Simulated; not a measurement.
# YAg2In, PBE with spin-orbit coupling: a self-consistent calculation at fixed positions

Program: an electronic-structure code (development build), plane waves with its own PAW datasets. The cell is a known structure type with other elements put in, at an estimated volume. It was generated, and needn't be a real material.

## Input

Lengths are in Å, energies in eV and positions fractional. Keys for the starting density, mixing and convergence are left out.

```yaml
crystal:
  lattice:
    - [0.0, 3.507628, 3.507628]
    - [3.507628, 0.0, 3.507628]
    - [3.507628, 3.507628, 0.0]
  atoms:
    - { symbol: "Y", position: [0.5, 0.5, 0.5] }
    - { symbol: Ag, position: [0.25, 0.25, 0.25] }
    - { symbol: Ag, position: [0.75, 0.75, 0.75] }
    - { symbol: In, position: [0.0, 0.0, 0.0] }
kpoints:
  mp_grid: { grid: [5, 5, 5], shift: [0.0, 0.0, 0.0] }
magnetization:
  noncollinear: true
  spin_orbit: true
scf:
  occupations: { method: fermi_dirac }
hamiltonian:
  pseudopotentials: { kind: paw_fr }
  xc: pbe
basis:
  ecutwfc: 420
```

## Result

- Free energy: -24636.5441 eV per cell, -6159.1360 eV per atom (its zero depends on the PAW datasets)
- Energy extrapolated to zero smearing: -24636.5207 eV per cell
- Valence electrons: 62
- k-points at the start of the run: 10
- Spin: spinor wavefunctions, with every site's spin moment under 0.01 μB

Electrons near each atom are the smooth valence density's integral over a sphere (radii in Å: Y 1.40, Ag 1.40, In 1.40). The spheres may overlap, only waves up to 11 Å⁻¹ are summed, and the values aren't ionic charges.

| Atom | Electrons |
|---|---|
| Y 1 | 8.86 |
| Ag 2 | 18.10 |
| Ag 3 | 18.10 |
| In 4 | 11.46 |

Long-wave Fourier components of the smooth valence density, as the integral over the cell of the density times exp(-iG·r), in electrons:

| h k l | d, Å | Re | Im |
|---|---|---|---|
| 0 0 1 | 4.050 | 2.46 | 0.00 |
| 0 1 0 | 4.050 | 2.46 | 0.00 |
| 1 0 0 | 4.050 | 2.46 | 0.00 |
| 1 1 1 | 4.050 | 2.46 | 0.00 |
| 0 1 1 | 3.508 | -13.2 | 0.00 |
| 1 0 1 | 3.508 | -13.2 | 0.00 |
| 1 1 0 | 3.508 | -13.2 | 0.00 |
| 0 1 -1 | 2.480 | 31.7 | 0.00 |
| 1 0 -1 | 2.480 | 31.7 | 0.00 |
| 1 1 2 | 2.480 | 31.7 | 0.00 |
| 1 -1 0 | 2.480 | 31.7 | 0.00 |
| 1 2 1 | 2.480 | 31.7 | 0.00 |
| 2 1 1 | 2.480 | 31.7 | 0.00 |
| 0 1 2 | 2.115 | 1.93 | 0.00 |

This state isn't known to be the ground state.
